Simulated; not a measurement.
# W2Rh6, LDA with spin-orbit coupling: a self-consistent calculation at fixed positions

Program: an electronic-structure code (development build), plane waves with its own PAW datasets. The cell is a crystal's, with a point defect. It was generated, and needn't be a real material.

## Input

Lengths are in Å, energies in eV and positions fractional. Keys for the starting density, mixing and convergence are left out.

```yaml
crystal:
  lattice:
    - [5.662734, -0.00465, 0.085264]
    - [-2.835394, 4.738259, -0.091031]
    - [0.068017, -0.044582, 4.389874]
  atoms:
    - { symbol: W, position: [0.339302, 0.658464, 0.256], spin: 1, spin_axis: [0.01549, -0.01015, 0.99983] }
    - { symbol: Rh, position: [0.66777, 0.331829, 0.750673], spin: 1, spin_axis: [0.01549, -0.01015, 0.99983] }
    - { symbol: Rh, position: [0.83315, 0.66476, 0.260694], spin: 1, spin_axis: [0.01549, -0.01015, 0.99983] }
    - { symbol: Rh, position: [0.160672, 0.832481, 0.736745], spin: 1, spin_axis: [0.01549, -0.01015, 0.99983] }
    - { symbol: Rh, position: [0.328734, 0.169624, 0.252346], spin: 1, spin_axis: [0.01549, -0.01015, 0.99983] }
    - { symbol: W, position: [0.160469, 0.332091, 0.762198], spin: 1, spin_axis: [0.01549, -0.01015, 0.99983] }
    - { symbol: Rh, position: [0.829822, 0.163558, 0.259986], spin: 1, spin_axis: [0.01549, -0.01015, 0.99983] }
    - { symbol: Rh, position: [0.674935, 0.826505, 0.753035], spin: 1, spin_axis: [0.01549, -0.01015, 0.99983] }
kpoints:
  mp_grid: { grid: [4, 4, 4], shift: [0.0, 0.5, 0.5] }
magnetization:
  noncollinear: true
  spin_orbit: true
scf:
  occupations: { method: fermi_dirac }
hamiltonian:
  pseudopotentials: { kind: paw_fr }
  xc: lda
basis:
  ecutwfc: 420
```

## Result

- Free energy: -57989.9981 eV per cell, -7248.7498 eV per atom (its zero depends on the PAW datasets)
- Energy extrapolated to zero smearing: -57989.8539 eV per cell
- Valence electrons: 130
- k-points at the start of the run: 64
- Spin: spinor wavefunctions, with every site's spin moment under 0.01 μB

Electrons near each atom are the smooth valence density's integral over a sphere (radii in Å: W 1.40, Rh 1.40). The spheres may overlap, only waves up to 11 Å⁻¹ are summed, and the values aren't ionic charges.

| Atom | Electrons |
|---|---|
| W 1 | 12.54 |
| Rh 2 | 16.34 |
| Rh 3 | 16.37 |
| Rh 4 | 16.42 |
| Rh 5 | 16.43 |
| W 6 | 12.56 |
| Rh 7 | 16.44 |
| Rh 8 | 16.45 |

Long-wave Fourier components of the smooth valence density, as the integral over the cell of the density times exp(-iG·r), in electrons:

| h k l | d, Å | Re | Im |
|---|---|---|---|
| 1 -1 0 | 4.862 | 2.29 | -5.76 |
| 1 0 0 | 4.856 | 1.26 | 6.85 |
| 0 1 0 | 4.735 | 2.34 | -0.15 |
| 0 0 1 | 4.388 | -2.37 | -0.01 |
| 1 -1 1 | 3.318 | 1.96 | -2.11 |
| 1 0 1 | 3.281 | -1.46 | -2.38 |
| 0 1 -1 | 3.252 | 5.80 | -1.48 |
| 1 0 -1 | 3.230 | -0.12 | 1.67 |
| 1 -1 -1 | 3.199 | -0.21 | 4.97 |
| 0 1 1 | 3.186 | -6.97 | -1.22 |
| 2 -1 0 | 2.830 | -6.46 | -0.98 |
| 1 -2 0 | 2.759 | -0.18 | -1.94 |
| 1 1 0 | 2.756 | -0.01 | 0.53 |
| 2 -2 0 | 2.431 | -30.6 | 0.61 |

This state isn't known to be the ground state.
